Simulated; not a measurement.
# BNi, r2SCAN: a self-consistent calculation at fixed positions

Program: an electronic-structure code (development build), plane waves with its own PAW datasets. The system is an isolated atom, molecule or cluster in a periodic box.

## Input

Lengths are in Å, energies in eV and positions fractional. Keys for the starting density, mixing and convergence are left out.

```yaml
crystal:
  lattice:
    - [11.743875, 0.0, 0.0]
    - [0.0, 9.278654, 0.0]
    - [0.0, 0.0, 12.135451]
  atoms:
    - { symbol: B, position: [0.932524, 0.102376, 0.8706] }
    - { symbol: Ni, position: [0.046035, 0.196245, 0.046509] }
kpoints:
  mp_grid: { grid: [1, 1, 1], shift: [0.0, 0.0, 0.0] }
magnetization:
  spin_polarized: false
scf:
  occupations: { method: gaussian, width: 0.0238 }
  lower_state_search: "off"
hamiltonian:
  pseudopotentials: { kind: paw }
  xc: r2scan
basis:
  ecutwfc: 500
```

## Result

- Free energy: -5991.5021 eV per cell, -2995.7510 eV per atom (its zero depends on the PAW datasets)
- Energy extrapolated to zero smearing: -5991.4915 eV per cell
- Valence electrons: 21
- k-points at the start of the run: 1
- Spin: not polarised

Electrons near each atom are the smooth valence density's integral over a sphere (radii in Å: B 1.15, Ni 1.38). The spheres may overlap, only waves up to 11 Å⁻¹ are summed, and the values aren't ionic charges.

| Atom | Electrons |
|---|---|
| B 1 | 1.85 |
| Ni 2 | 16.90 |

Long-wave Fourier components of the smooth valence density, as its integral over the cell times exp(-iG·r), in electrons:

| h k l | d, Å | Re | Im |
|---|---|---|---|
| 0 0 1 | 12.136 | 18.8 | -2.99 |
| 1 0 0 | 11.744 | 19.4 | -3.83 |
| 0 1 0 | 9.279 | 7.95 | -18.0 |
| 1 0 1 | 8.439 | 15.3 | -6.97 |
| 1 0 -1 | 8.439 | 19.7 | -0.98 |
| 0 1 1 | 7.371 | 3.31 | -16.6 |
| 0 1 -1 | 7.371 | 10.3 | -16.3 |
| 1 1 0 | 7.280 | 3.34 | -17.5 |
| 1 -1 0 | 7.280 | 11.2 | 16.0 |
| 1 1 1 | 6.243 | -2.04 | -14.9 |
| 1 1 -1 | 6.243 | 6.82 | -17.8 |
| 1 -1 1 | 6.243 | 12.5 | 12.4 |
| 1 -1 -1 | 6.243 | 7.84 | 16.3 |
| 0 0 2 | 6.068 | 13.8 | -6.82 |

This state isn't known to be the ground state.
